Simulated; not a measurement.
# O4TbBi2I, r2SCAN: a self-consistent calculation at fixed positions

Program: an electronic-structure code (development build), plane waves with its own PAW datasets. The cell is a slab in vacuum. It was generated, and needn't be a real material.

## Input

Lengths are in Å, energies in eV and positions fractional. Keys for the starting density, mixing and convergence are left out.

```yaml
crystal:
  lattice:
    - [9.558511, 0.0, 0.0]
    - [-0.006484, -3.865618, 0.0]
    - [0.0, 0.0, 19.23822699]
  atoms:
    - { symbol: O, position: [0.843599, 0.988418, 0.55053145] }
    - { symbol: O, position: [0.852422, 0.492865, 0.45161364] }
    - { symbol: O, position: [0.143538, 0.017218, 0.5439496] }
    - { symbol: O, position: [0.145533, 0.505451, 0.4469952] }
    - { symbol: Tb, position: [0.999489, 0.970752, 0.45526412] }
    - { symbol: Bi, position: [0.736322, 0.519761, 0.55817134] }
    - { symbol: Bi, position: [0.261002, 0.495039, 0.55486133] }
    - { symbol: I, position: [0.486651, 0.98833, 0.44182866] }
kpoints:
  mp_grid: { grid: [2, 5, 1], shift: [0.5, 0.5, 0.0] }
magnetization:
  spin_polarized: true
scf:
  occupations: { method: fermi_dirac }
hamiltonian:
  pseudopotentials: { kind: paw }
  xc: r2scan
efield:
  axis: 3
  dipole_correction: true
basis:
  ecutwfc: 500
```

## Result

- Free energy: -44582.2046 eV per cell, -5572.7756 eV per atom (its zero depends on the PAW datasets)
- Energy extrapolated to zero smearing: -44582.1658 eV per cell
- Valence electrons: 90
- k-points at the start of the run: 5
- Spin: collinear
- Total spin moment of the cell: about 6.1 μB

Electrons near each atom are the smooth valence density's integral over a sphere (radii in Å: O 0.95, Tb 1.40, Bi 1.40, I 1.40). The spheres may overlap, only waves up to 11 Å⁻¹ are summed, and the values aren't ionic charges. The spin moments are the program's own, from other spheres that don't overlap.

| Atom | Electrons | Spin moment, μB |
|---|---|---|
| O 1 | 5.67 | 0.00 |
| O 2 | 5.58 | 0.02 |
| O 3 | 5.67 | 0.00 |
| O 4 | 5.58 | 0.02 |
| Tb 5 | 16.69 | 5.94 |
| Bi 6 | 12.67 | 0.00 |
| Bi 7 | 12.60 | 0.00 |
| I 8 | 15.01 | 0.00 |

Long-wave Fourier components of the smooth valence density, as its integral over the cell times exp(-iG·r), in electrons:

| h k l | d, Å | Re | Im |
|---|---|---|---|
| 0 0 1 | 19.238 | -84.0 | -1.33 |
| 0 0 2 | 9.619 | 67.3 | 2.75 |
| 1 0 0 | 9.559 | 13.6 | -0.98 |
| 1 0 1 | 8.560 | -14.5 | 1.03 |
| 1 0 -1 | 8.560 | -12.3 | 0.97 |
| 1 0 2 | 6.780 | 14.5 | -0.78 |
| 1 0 -2 | 6.780 | 10.7 | -1.31 |
| 0 0 3 | 6.413 | -44.0 | -4.22 |
| 1 0 3 | 5.325 | -13.2 | 0.03 |
| 1 0 -3 | 5.325 | -8.99 | 2.11 |
| 0 0 4 | 4.810 | 18.7 | 5.53 |
| 2 0 0 | 4.779 | -0.06 | 1.66 |
| 2 0 1 | 4.638 | 0.47 | -17.7 |
| 2 0 -1 | 4.638 | -0.93 | 14.6 |

This state isn't known to be the ground state. An open f shell has many self-consistent states, and a run often ends in a higher one.
